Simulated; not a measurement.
# Pd2Cl4, PBEsol: a self-consistent calculation at fixed positions

Program: an electronic-structure code (development build), plane waves with its own PAW datasets. The cell is a known structure type with other elements put in, then strained and with its atoms displaced. It was generated, and needn't be a real material.

## Input

Lengths are in Å, energies in eV and positions fractional. Keys for the starting density, mixing and convergence are left out.

```yaml
crystal:
  lattice:
    - [5.814377, 0.046096, 0.013985]
    - [0.045594, 5.684207, 0.028192]
    - [-0.478437, 0.016604, 4.296784]
  atoms:
    - { symbol: Pd, position: [0.995061, 0.999477, 0.024215] }
    - { symbol: Pd, position: [0.535948, 0.488206, 0.445146] }
    - { symbol: Cl, position: [0.292651, 0.3492, 0.025055] }
    - { symbol: Cl, position: [0.210198, 0.760559, 0.510942] }
    - { symbol: Cl, position: [0.700838, 0.69108, 0.923094] }
    - { symbol: Cl, position: [0.795185, 0.174734, 0.6215] }
kpoints:
  mp_grid: { grid: [3, 3, 4], shift: [0.0, 0.0, 0.5] }
magnetization:
  spin_polarized: false
scf:
  occupations: { method: fermi_dirac }
  lower_state_search: "off"
hamiltonian:
  pseudopotentials: { kind: paw }
  xc: pbesol
basis:
  ecutwfc: 420
```

## Result

- Free energy: -18057.6271 eV per cell, -3009.6045 eV per atom (its zero depends on the PAW datasets)
- Energy extrapolated to zero smearing: -18057.5520 eV per cell
- Valence electrons: 64
- k-points at the start of the run: 18
- Spin: not polarised

Electrons near each atom are the smooth valence density's integral over a sphere (radii in Å: Pd 1.40, Cl 1.28). The spheres may overlap, only waves up to 11 Å⁻¹ are summed, and the values aren't ionic charges.

| Atom | Electrons |
|---|---|
| Pd 1 | 17.05 |
| Pd 2 | 17.12 |
| Cl 3 | 6.14 |
| Cl 4 | 6.09 |
| Cl 5 | 6.12 |
| Cl 6 | 6.28 |

Long-wave Fourier components of the smooth valence density, as its integral over the cell times exp(-iG·r), in electrons:

| h k l | d, Å | Re | Im |
|---|---|---|---|
| 1 0 0 | 5.780 | 0.16 | 3.84 |
| 0 1 0 | 5.684 | -2.37 | 0.20 |
| 0 0 1 | 4.298 | 1.42 | -1.66 |
| 1 1 0 | 4.087 | 30.2 | 0.88 |
| 1 -1 0 | 4.019 | 28.0 | -0.58 |
| 1 0 -1 | 3.643 | 24.8 | -4.42 |
| 0 1 1 | 3.444 | 18.8 | 2.97 |
| 0 1 -1 | 3.412 | 19.5 | -3.78 |
| 1 0 1 | 3.283 | 16.1 | 1.06 |
| 1 1 -1 | 3.071 | -10.4 | 5.67 |
| 1 -1 -1 | 3.064 | 15.0 | 10.4 |
| 2 0 0 | 2.890 | 10.3 | -4.15 |
| 1 1 1 | 2.864 | -8.62 | -2.20 |
| 0 2 0 | 2.842 | 13.8 | 0.40 |

This state isn't known to be the ground state.
